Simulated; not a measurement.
# F12Ta2Ag, PBE: a self-consistent calculation at fixed positions

Program: an electronic-structure code (development build), plane waves with its own PAW datasets. The cell is a slab in vacuum. It was generated, and needn't be a real material.

## Input

Lengths are in Å, energies in eV and positions fractional. Keys for the starting density, mixing and convergence are left out.

```yaml
crystal:
  lattice:
    - [11.823864, 0.0, 0.0]
    - [1.254097, -5.084864, 0.0]
    - [0.0, 0.0, 12.308272]
  atoms:
    - { symbol: F, position: [0.013885, 0.823465, 0.136595] }
    - { symbol: F, position: [0.663457, 0.765753, 0.217995] }
    - { symbol: F, position: [0.190618, 0.893412, 0.015935] }
    - { symbol: F, position: [0.781099, 0.052162, 0.03954] }
    - { symbol: F, position: [0.228316, 0.733517, 0.24351] }
    - { symbol: F, position: [0.444494, 0.826939, 0.12849] }
    - { symbol: F, position: [0.313098, 0.392035, 0.067919] }
    - { symbol: F, position: [0.376977, 0.183461, 0.287002] }
    - { symbol: F, position: [0.830152, 0.092518, 0.276138] }
    - { symbol: F, position: [0.8546, 0.478875, 0.077613] }
    - { symbol: Ta, position: [0.175498, 0.598189, 0.112589] }
    - { symbol: Ta, position: [0.515546, 0.959144, 0.251297] }
    - { symbol: F, position: [0.126353, 0.327115, 0.189563] }
    - { symbol: F, position: [0.563147, 0.247612, 0.180321] }
    - { symbol: Ag, position: [0.839843, 0.792784, 0.181217] }
kpoints:
  mp_grid: { grid: [2, 4, 1], shift: [0.0, 0.5, 0.0] }
magnetization:
  spin_polarized: false
scf:
  occupations: { method: fermi_dirac }
  lower_state_search: "off"
hamiltonian:
  pseudopotentials: { kind: paw }
  xc: pbe
basis:
  ecutwfc: 420
```

## Result

- Free energy: -37154.2084 eV per cell, -2476.9472 eV per atom (its zero depends on the PAW datasets)
- Energy extrapolated to zero smearing: -37154.0947 eV per cell
- Valence electrons: 129
- k-points at the start of the run: 4
- Spin: not polarised

Electrons near each atom are the smooth valence density's integral over a sphere (radii in Å: F 0.96, Ta 1.40, Ag 1.40). The spheres may overlap, only waves up to 11 Å⁻¹ are summed, and the values aren't ionic charges.

| Atom | Electrons |
|---|---|
| F 1 | 6.70 |
| F 2 | 6.77 |
| F 3 | 6.66 |
| F 4 | 6.50 |
| F 5 | 6.67 |
| F 6 | 6.66 |
| F 7 | 6.75 |
| F 8 | 6.75 |
| F 9 | 6.63 |
| F 10 | 6.55 |
| Ta 11 | 11.76 |
| Ta 12 | 11.83 |
| F 13 | 6.69 |
| F 14 | 6.65 |
| Ag 15 | 18.07 |

Long-wave Fourier components of the smooth valence density, as its integral over the cell times exp(-iG·r), in electrons:

| h k l | d, Å | Re | Im |
|---|---|---|---|
| 0 0 1 | 12.308 | 56.9 | -95.3 |
| 1 0 0 | 11.480 | 3.54 | 0.78 |
| 1 0 1 | 8.395 | 16.9 | -1.08 |
| 1 0 -1 | 8.395 | 6.78 | -6.00 |
| 0 0 2 | 6.154 | -34.3 | -58.8 |
| 2 0 0 | 5.740 | -17.4 | 10.8 |
| 1 0 2 | 5.424 | 13.2 | -22.6 |
| 1 0 -2 | 5.424 | 10.7 | 1.65 |
| 2 0 1 | 5.202 | -6.45 | 7.65 |
| 2 0 -1 | 5.202 | -22.0 | -2.91 |
| 1 1 0 | 5.126 | -15.7 | 29.9 |
| 0 1 0 | 5.085 | 16.8 | 22.7 |
| 1 1 1 | 4.732 | 24.0 | 33.6 |
| 1 1 -1 | 4.732 | -22.3 | -5.82 |

This state isn't known to be the ground state.
